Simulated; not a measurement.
# I4Tl2Rb2, PBE: a self-consistent calculation at fixed positions

Program: an electronic-structure code (development build), plane waves with its own PAW datasets. The cell is a known structure type with other elements put in, at an estimated volume. It was generated, and needn't be a real material.

## Input

Lengths are in Å, energies in eV and positions fractional. Keys for the starting density, mixing and convergence are left out.

```yaml
crystal:
  lattice:
    - [-4.445294, 4.445294, 4.082848]
    - [4.445294, -4.445294, 4.082848]
    - [4.445294, 4.445294, -4.082848]
  atoms:
    - { symbol: I, position: [0.682, 0.182, 0.864] }
    - { symbol: I, position: [0.182, 0.318, 0.5] }
    - { symbol: I, position: [0.318, 0.818, 0.136] }
    - { symbol: I, position: [0.818, 0.682, 0.5] }
    - { symbol: Tl, position: [0.25, 0.25, 0.0] }
    - { symbol: Tl, position: [0.75, 0.75, 0.0] }
    - { symbol: Rb, position: [0.25, 0.75, 0.5] }
    - { symbol: Rb, position: [0.75, 0.25, 0.5] }
kpoints:
  mp_grid: { grid: [3, 3, 3], shift: [0.0, 0.0, 0.0] }
magnetization:
  spin_polarized: false
scf:
  occupations: { method: fermi_dirac, width: 0.0136 }
  lower_state_search: "off"
hamiltonian:
  pseudopotentials: { kind: paw }
  xc: pbe
basis:
  ecutwfc: 420
```

## Result

- Free energy: -59480.4601 eV per cell, -7435.0575 eV per atom (its zero depends on the PAW datasets)
- Energy extrapolated to zero smearing: -59480.4601 eV per cell
- Valence electrons: 112
- k-points at the start of the run: 6
- Spin: not polarised

Electrons near each atom are the smooth valence density's integral over a sphere (radii in Å: I 1.40, Tl 1.40, Rb 1.40). The spheres may overlap, only waves up to 11 Å⁻¹ are summed, and the values aren't ionic charges.

| Atom | Electrons |
|---|---|
| I 1 | 15.17 |
| I 2 | 15.17 |
| I 3 | 15.17 |
| I 4 | 15.17 |
| Tl 5 | 11.08 |
| Tl 6 | 11.08 |
| Rb 7 | 7.58 |
| Rb 8 | 7.58 |

Long-wave Fourier components of the smooth valence density, as its integral over the cell times exp(-iG·r), in electrons:

| h k l | d, Å | Re | Im |
|---|---|---|---|
| 0 0 1 | 6.287 | -3.06 | 0.00 |
| 1 -1 0 | 6.287 | -3.06 | 0.00 |
| 1 -1 1 | 4.445 | -3.93 | 0.00 |
| 1 -1 -1 | 4.445 | -3.93 | 0.00 |
| 1 1 -1 | 4.083 | 21.4 | 0.00 |
| 0 1 1 | 3.575 | 32.0 | 0.00 |
| 0 1 -2 | 3.575 | -32.0 | 0.00 |
| 1 0 1 | 3.575 | -32.0 | 0.00 |
| 1 0 -2 | 3.575 | 32.0 | 0.00 |
| 1 -2 0 | 3.575 | -32.0 | 0.00 |
| 1 -2 1 | 3.575 | 32.0 | 0.00 |
| 2 -1 0 | 3.575 | 32.0 | 0.00 |
| 2 -1 -1 | 3.575 | -32.0 | 0.00 |
| 0 2 -1 | 3.424 | -13.7 | 0.00 |

This state isn't known to be the ground state.
